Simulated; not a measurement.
# Si2SmRh2, r2SCAN: a self-consistent calculation at fixed positions

Program: an electronic-structure code (development build), plane waves with its own PAW datasets. The cell is a known structure type with other elements put in, at an estimated volume. It was generated, and needn't be a real material.

## Input

Lengths are in Å, energies in eV and positions fractional. Keys for the starting density, mixing and convergence are left out.

```yaml
crystal:
  lattice:
    - [0.0, 4.14563128, 0.0]
    - [4.14563128, 0.0, 0.0]
    - [2.07281615, 2.07281615, -5.08758461]
  atoms:
    - { symbol: Si, position: [0.362, 0.362, 0.276], spin: 0.0 }
    - { symbol: Si, position: [0.638, 0.638, 0.724], spin: 0.0 }
    - { symbol: Sm, position: [0.0, 0.0, 0.0], spin: 5.0 }
    - { symbol: Rh, position: [0.75, 0.25, 0.5], spin: 1.0 }
    - { symbol: Rh, position: [0.25, 0.75, 0.5], spin: 1.0 }
kpoints:
  mp_grid: { grid: [5, 5, 4], shift: [0.0, 0.0, 0.0] }
magnetization:
  spin_polarized: true
scf:
  occupations: { method: fermi_dirac }
hamiltonian:
  pseudopotentials: { kind: paw }
  xc: r2scan
basis:
  ecutwfc: 500
```

## Result

- Free energy: -22372.3314 eV per cell, -4474.4663 eV per atom (its zero depends on the PAW datasets)
- Energy extrapolated to zero smearing: -22372.2745 eV per cell
- Valence electrons: 58
- k-points at the start of the run: 51 (the crystal's symmetry wasn't imposed)
- Spin: collinear
- Total spin moment of the cell: about 5.8 μB

Electrons near each atom are the smooth valence density's integral over a sphere (radii in Å: Si 1.40, Sm 1.40, Rh 1.40). The spheres may overlap, only waves up to 11 Å⁻¹ are summed, and the values aren't ionic charges. The spin moments are the program's own, from other spheres that don't overlap.

| Atom | Electrons | Spin moment, μB |
|---|---|---|
| Si 1 | 3.82 | -0.01 |
| Si 2 | 3.82 | -0.01 |
| Sm 3 | 13.70 | 5.57 |
| Rh 4 | 16.62 | 0.00 |
| Rh 5 | 16.62 | 0.00 |

Long-wave Fourier components of the smooth valence density, as its integral over the cell times exp(-iG·r), in electrons:

| h k l | d, Å | Re | Im |
|---|---|---|---|
| 0 0 1 | 5.088 | -17.1 | 0.00 |
| 0 1 1 | 3.839 | 8.26 | 0.00 |
| 1 0 1 | 3.839 | 8.26 | 0.00 |
| 0 1 0 | 3.839 | 8.26 | 0.00 |
| 1 0 0 | 3.839 | 8.27 | 0.00 |
| 1 -1 0 | 2.931 | -10.6 | 0.00 |
| 1 1 1 | 2.931 | -10.6 | 0.00 |
| 0 1 2 | 2.625 | 8.72 | 0.00 |
| 1 0 2 | 2.625 | 8.71 | 0.00 |
| 0 1 -1 | 2.625 | 8.72 | 0.00 |
| 1 0 -1 | 2.625 | 8.72 | 0.00 |
| 0 0 2 | 2.544 | 24.3 | 0.00 |
| 1 1 2 | 2.540 | 25.3 | 0.00 |
| 1 -1 1 | 2.540 | 25.3 | 0.00 |

This state isn't known to be the ground state. An open f shell has many self-consistent states, and a run often ends in a higher one.
